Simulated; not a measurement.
# KVC2O6, PBE +U: a self-consistent calculation at fixed positions

Program: an electronic-structure code (development build), plane waves with its own PAW datasets. The cell is a known structure type with other elements put in, at an estimated volume. It was generated, and needn't be a real material.

## Input

Lengths are in Å, energies in eV and positions fractional. Keys for the starting density, mixing and convergence are left out.

```yaml
crystal:
  lattice:
    - [4.94931146, 0.0, 0.0]
    - [-2.47465523, 4.28622972, 0.0]
    - [0.0, -2.85748317, 5.50908982]
  atoms:
    - { symbol: K, position: [0.0, 0.0, 0.0] }
    - { symbol: V, position: [0.5, 0.0, 0.5] }
    - { symbol: C, position: [0.2391, 0.4782, 0.7173] }
    - { symbol: C, position: [0.7609, 0.5218, 0.2827] }
    - { symbol: O, position: [0.3883, 0.3377, 0.726] }
    - { symbol: O, position: [0.3883, 0.7766, 0.726] }
    - { symbol: O, position: [0.9494, 0.3377, 0.726] }
    - { symbol: O, position: [0.6117, 0.6623, 0.274] }
    - { symbol: O, position: [0.0506, 0.6623, 0.274] }
    - { symbol: O, position: [0.6117, 0.2234, 0.274] }
kpoints:
  mp_grid: { grid: [4, 5, 3], shift: [0.5, 0.0, 0.0] }
magnetization:
  spin_polarized: true
  magnetic_field: -99.24
scf:
  occupations: { method: fermi_dirac, width: 0.0305 }
hamiltonian:
  pseudopotentials: { kind: paw }
  xc: pbe
  hubbard:
    projectors: all-electron-ortho-atomic
    sites: [{ species: V, l: d, u_eff: 6.37 }]
total_charge: -1
basis:
  ecutwfc: 420
```

## Result

- Free energy: -8348.6765 eV per cell, -834.8676 eV per atom (its zero depends on the PAW datasets)
- Energy extrapolated to zero smearing: -8348.6765 eV per cell
- Valence electrons: 67
- k-points at the start of the run: 30
- Spin: collinear
- Total spin moment of the cell: about -3.0 μB

Electrons near each atom are the smooth valence density's integral over a sphere (radii in Å: K 1.40, V 1.40, C 1.06, O 0.95). The spheres may overlap, only waves up to 11 Å⁻¹ are summed, and the values aren't ionic charges. The spin moments are the program's own, from other spheres that don't overlap.

| Atom | Electrons | Spin moment, μB |
|---|---|---|
| K 1 | 7.88 | 0.00 |
| V 2 | 12.72 | -2.20 |
| C 3 | 6.41 | -0.01 |
| C 4 | 6.41 | -0.01 |
| O 5 | 6.09 | 0.00 |
| O 6 | 6.09 | 0.00 |
| O 7 | 6.09 | 0.00 |
| O 8 | 6.09 | 0.00 |
| O 9 | 6.09 | 0.00 |
| O 10 | 6.09 | 0.00 |

Eigenvalues of the Hubbard occupation matrices (spin up; spin down):

- V 2 3d: 0.03 0.04 0.04 0.11 0.11; 0.13 0.13 0.98 1.00 1.00

Long-wave Fourier components of the smooth valence density, as its integral over the cell times exp(-iG·r), in electrons:

| h k l | d, Å | Re | Im |
|---|---|---|---|
| 0 0 1 | 5.509 | -10.1 | 0.00 |
| 0 1 -1 | 4.149 | -9.32 | 0.00 |
| 1 -1 0 | 4.149 | -9.32 | 0.00 |
| 1 0 0 | 4.149 | -9.32 | 0.00 |
| 1 -1 1 | 3.805 | 1.80 | 0.00 |
| 1 0 -1 | 3.805 | 1.80 | 0.00 |
| 0 1 0 | 3.805 | 1.80 | 0.00 |
| 0 1 -2 | 2.975 | 26.7 | 0.00 |
| 1 0 1 | 2.975 | 26.7 | 0.00 |
| 1 -1 -1 | 2.975 | 26.7 | 0.00 |
| 0 0 2 | 2.755 | -15.4 | 0.00 |
| 1 0 -2 | 2.618 | 4.84 | 0.00 |
| 1 -1 2 | 2.618 | 4.84 | 0.00 |
| 0 1 1 | 2.618 | 4.84 | 0.00 |

This state isn't known to be the ground state.
